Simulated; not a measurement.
# HgSe, a composed functional: a self-consistent calculation at fixed positions

Program: an electronic-structure code (development build), plane waves with its own PAW datasets. The cell is a known structure type with other elements put in, then strained and with its atoms displaced. It was generated, and needn't be a real material.

## Input

Lengths are in Å, energies in eV and positions fractional. Keys for the starting density, mixing and convergence are left out.

```yaml
crystal:
  lattice:
    - [0.013185, 2.9993, 2.996936]
    - [2.99395, 0.00861, 3.00151]
    - [2.983267, 2.993192, 0.019293]
  atoms:
    - { symbol: Hg, position: [0.967114, 0.009656, 0.075431] }
    - { symbol: Se, position: [0.265412, 0.336276, 0.22432] }
kpoints:
  mp_grid: { grid: [3, 3, 3], shift: [0, 0, 0] }
magnetization:
  spin_polarized: false
scf:
  occupations: { method: fermi_dirac }
hamiltonian:
  pseudopotentials: { kind: paw }
  xc: { exchange: pbe, correlation: pbe, exx: { coeff: 0.058 } }
basis:
  ecutwfc: 420
```

## Result

The hybrid ran on the mesh above. Its free energy and density were then corrected to a 5×5×5 mesh, by adding the change that a PBE run showed between the two meshes.

- Free energy: -19282.8660 eV per cell, -9641.4330 eV per atom (its zero depends on the PAW datasets)
- Valence electrons: 36
- k-points at the start of the run: 14
- Spin: not polarised

Electrons near each atom are the smooth valence density's integral over a sphere (radii in Å: Hg 1.40, Se 1.40). The spheres may overlap, only waves up to 11 Å⁻¹ are summed, and the values aren't ionic charges.

| Atom | Electrons |
|---|---|
| Hg 1 | 18.75 |
| Se 2 | 15.29 |

Long-wave Fourier components of the smooth valence density, as its integral over the cell times exp(-iG·r), in electrons:

| h k l | d, Å | Re | Im |
|---|---|---|---|
| 1 1 1 | 3.466 | 18.6 | 6.06 |
| 0 1 0 | 3.453 | 7.70 | -11.0 |
| 1 0 0 | 3.446 | 12.4 | -8.94 |
| 0 0 1 | 3.436 | 14.1 | -17.9 |
| 1 0 1 | 2.992 | 1.17 | -4.00 |
| 1 1 0 | 2.990 | 3.59 | 8.31 |
| 0 1 1 | 2.982 | 0.63 | -2.30 |
| 2 1 1 | 2.120 | 15.4 | -5.46 |
| 1 2 1 | 2.120 | 12.2 | -10.2 |
| 1 1 2 | 2.113 | 13.6 | -8.64 |
| 1 -1 0 | 2.111 | 15.6 | 5.76 |
| 0 1 -1 | 2.110 | 14.0 | -1.83 |
| 1 0 -1 | 2.103 | 14.4 | 3.25 |
| 2 2 1 | 1.809 | 0.13 | -4.20 |

This state isn't known to be the ground state.
